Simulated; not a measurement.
# Mg4Co4O12, PBE +U: a self-consistent calculation at fixed positions

Program: an electronic-structure code (development build), plane waves with its own PAW datasets. The cell is a known structure type with other elements put in, at an estimated volume. It was generated, and needn't be a real material.

## Input

Lengths are in Å, energies in eV and positions fractional. Keys for the starting density, mixing and convergence are left out.

```yaml
crystal:
  lattice:
    - [5.16766433, 0.0, -5.21398867]
    - [2.58383217, -4.94195492, 0.0]
    - [5.16766433, 0.0, 5.21398867]
  atoms:
    - { symbol: Mg, position: [0.21335, 0.1466, 0.21335] }
    - { symbol: Mg, position: [0.71335, 0.1466, 0.71335] }
    - { symbol: Mg, position: [0.03665, 0.8534, 0.53665] }
    - { symbol: Mg, position: [0.53665, 0.8534, 0.03665] }
    - { symbol: Co, position: [0.0288, 0.8628, 0.0398] }
    - { symbol: Co, position: [0.5288, 0.8628, 0.5398] }
    - { symbol: Co, position: [0.2102, 0.1372, 0.7212] }
    - { symbol: Co, position: [0.7102, 0.1372, 0.2212] }
    - { symbol: O, position: [0.48465, 0.01, 0.74865] }
    - { symbol: O, position: [0.98465, 0.01, 0.24865] }
    - { symbol: O, position: [0.00135, 0.99, 0.76535] }
    - { symbol: O, position: [0.50135, 0.99, 0.26535] }
    - { symbol: O, position: [0.24635, 0.01, 0.51035] }
    - { symbol: O, position: [0.74635, 0.01, 0.01035] }
    - { symbol: O, position: [0.23965, 0.99, 0.00365] }
    - { symbol: O, position: [0.73965, 0.99, 0.50365] }
    - { symbol: O, position: [0.104, 0.534, 0.129] }
    - { symbol: O, position: [0.604, 0.534, 0.629] }
    - { symbol: O, position: [0.121, 0.466, 0.646] }
    - { symbol: O, position: [0.621, 0.466, 0.146] }
kpoints:
  mp_grid: { grid: [3, 4, 3], shift: [0.0, 0.0, 0.0] }
magnetization:
  spin_polarized: true
scf:
  occupations: { method: fermi_dirac }
hamiltonian:
  pseudopotentials: { kind: paw }
  xc: pbe
  hubbard:
    projectors: all-electron-ortho-atomic
    sites: [{ species: Co, l: d, u_eff: 6.06 }]
basis:
  ecutwfc: 420
```

## Result

- Free energy: -34993.3037 eV per cell, -1749.6652 eV per atom (its zero depends on the PAW datasets)
- Energy extrapolated to zero smearing: -34993.1796 eV per cell
- Valence electrons: 180
- k-points at the start of the run: 14
- Spin: collinear
- Total spin moment of the cell: about 12.0 μB

Electrons near each atom are the smooth valence density's integral over a sphere (radii in Å: Mg 1.40, Co 1.39, O 0.95). The spheres may overlap, only waves up to 11 Å⁻¹ are summed, and the values aren't ionic charges. The spin moments are the program's own, from other spheres that don't overlap.

| Atom | Electrons | Spin moment, μB |
|---|---|---|
| Mg 1 | 9.95 | 0.01 |
| Mg 2 | 9.95 | 0.01 |
| Mg 3 | 9.95 | 0.01 |
| Mg 4 | 9.95 | 0.01 |
| Co 5 | 18.07 | 2.30 |
| Co 6 | 18.07 | 2.30 |
| Co 7 | 18.07 | 2.30 |
| Co 8 | 18.07 | 2.30 |
| O 9 | 5.72 | -0.08 |
| O 10 | 5.72 | -0.08 |
| O 11 | 5.72 | -0.08 |
| O 12 | 5.72 | -0.08 |
| O 13 | 5.72 | -0.08 |
| O 14 | 5.72 | -0.08 |
| O 15 | 5.72 | -0.08 |
| O 16 | 5.72 | -0.08 |
| O 17 | 5.73 | 0.33 |
| O 18 | 5.73 | 0.33 |
| O 19 | 5.73 | 0.33 |
| O 20 | 5.73 | 0.33 |

Long-wave Fourier components of the smooth valence density, as its integral over the cell times exp(-iG·r), in electrons:

| h k l | d, Å | Re | Im |
|---|---|---|---|
| 0 1 0 | 4.942 | 80.7 | 0.00 |
| 1 1 1 | 4.580 | 28.3 | 0.00 |
| 1 0 1 | 4.580 | 28.3 | 0.00 |
| 1 1 -1 | 3.587 | -0.91 | 20.4 |
| 1 -1 -1 | 3.587 | 0.91 | -20.4 |
| 0 1 2 | 3.441 | 4.49 | 54.3 |
| 2 1 0 | 3.441 | -4.49 | 54.3 |
| 0 0 2 | 3.441 | -4.49 | -54.3 |
| 2 0 0 | 3.441 | 4.49 | -54.3 |
| 1 2 1 | 2.778 | 4.66 | 0.00 |
| 1 -1 1 | 2.778 | 4.66 | 0.00 |
| 2 0 -2 | 2.607 | 55.0 | 5.50 |
| 2 1 2 | 2.584 | 55.8 | 0.00 |
| 0 2 0 | 2.471 | 31.3 | 0.00 |

This state isn't known to be the ground state.
